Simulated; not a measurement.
# Eu2Se8K2P2, PBE: a self-consistent calculation at fixed positions

Program: an electronic-structure code (development build), plane waves with its own PAW datasets. The cell matches entry 4320829 of the Crystallography Open Database, at 0.978 times its volume per atom.

## Input

Lengths are in Å, energies in eV and positions fractional. Keys for the starting density, mixing and convergence are left out.

```yaml
crystal:
  lattice:
    - [6.795096, 0.0, 0.0]
    - [0.0, 6.8995, 0.0]
    - [-2.725313, 0.0, 8.551396]
  atoms:
    - { symbol: Eu, position: [0.7287, 0.25, 0.54747] }
    - { symbol: Eu, position: [0.2713, 0.75, 0.45253] }
    - { symbol: Se, position: [0.0993, 0.25, 0.845] }
    - { symbol: Se, position: [0.9007, 0.75, 0.155] }
    - { symbol: Se, position: [0.1298, 0.25, 0.4471] }
    - { symbol: Se, position: [0.8702, 0.75, 0.5529] }
    - { symbol: Se, position: [0.4951, 0.0018, 0.2558] }
    - { symbol: Se, position: [0.5049, 0.5018, 0.7442] }
    - { symbol: Se, position: [0.5049, 0.9982, 0.7442] }
    - { symbol: Se, position: [0.4951, 0.4982, 0.2558] }
    - { symbol: K, position: [0.7735, 0.25, 0.0695] }
    - { symbol: K, position: [0.2265, 0.75, 0.9305] }
    - { symbol: P, position: [0.3015, 0.25, 0.6963] }
    - { symbol: P, position: [0.6985, 0.75, 0.3037] }
kpoints:
  mp_grid: { grid: [3, 3, 2], shift: [0.0, 0.0, 0.0] }
magnetization:
  spin_polarized: false
scf:
  occupations: { method: fermi_dirac }
  lower_state_search: "off"
hamiltonian:
  pseudopotentials: { kind: paw }
  xc: pbe
basis:
  ecutwfc: 420
```

## Result

- Free energy: -65872.3826 eV per cell, -4705.1702 eV per atom (its zero depends on the PAW datasets)
- Energy extrapolated to zero smearing: -65871.4594 eV per cell
- Valence electrons: 190
- k-points at the start of the run: 8
- Spin: not polarised

Electrons near each atom are the smooth valence density's integral over a sphere (radii in Å: Eu 1.40, Se 1.40, K 1.40, P 1.39). The spheres may overlap, only waves up to 11 Å⁻¹ are summed, and the values aren't ionic charges.

| Atom | Electrons |
|---|---|
| Eu 1 | 14.71 |
| Eu 2 | 14.71 |
| Se 3 | 15.16 |
| Se 4 | 15.16 |
| Se 5 | 15.14 |
| Se 6 | 15.14 |
| Se 7 | 15.17 |
| Se 8 | 15.17 |
| Se 9 | 15.17 |
| Se 10 | 15.17 |
| K 11 | 7.82 |
| K 12 | 7.82 |
| P 13 | 5.25 |
| P 14 | 5.25 |

Long-wave Fourier components of the smooth valence density, as its integral over the cell times exp(-iG·r), in electrons:

| h k l | d, Å | Re | Im |
|---|---|---|---|
| 0 0 1 | 8.551 | -31.6 | 0.00 |
| 1 0 0 | 6.474 | -18.8 | 0.00 |
| 1 0 -1 | 6.136 | -7.11 | 0.00 |
| 0 1 1 | 5.370 | 22.1 | 0.00 |
| 0 1 -1 | 5.370 | -22.1 | 0.00 |
| 1 1 0 | 4.721 | -2.35 | 0.00 |
| 1 -1 0 | 4.721 | 2.35 | 0.00 |
| 1 1 -1 | 4.585 | -9.73 | 0.00 |
| 1 -1 -1 | 4.585 | 9.73 | 0.00 |
| 1 0 1 | 4.541 | 11.0 | 0.00 |
| 0 0 2 | 4.276 | -16.9 | 0.00 |
| 1 0 -2 | 4.203 | 11.9 | 0.00 |
| 1 1 1 | 3.793 | 8.06 | 0.00 |
| 1 -1 1 | 3.793 | -8.06 | 0.00 |

This state isn't known to be the ground state.
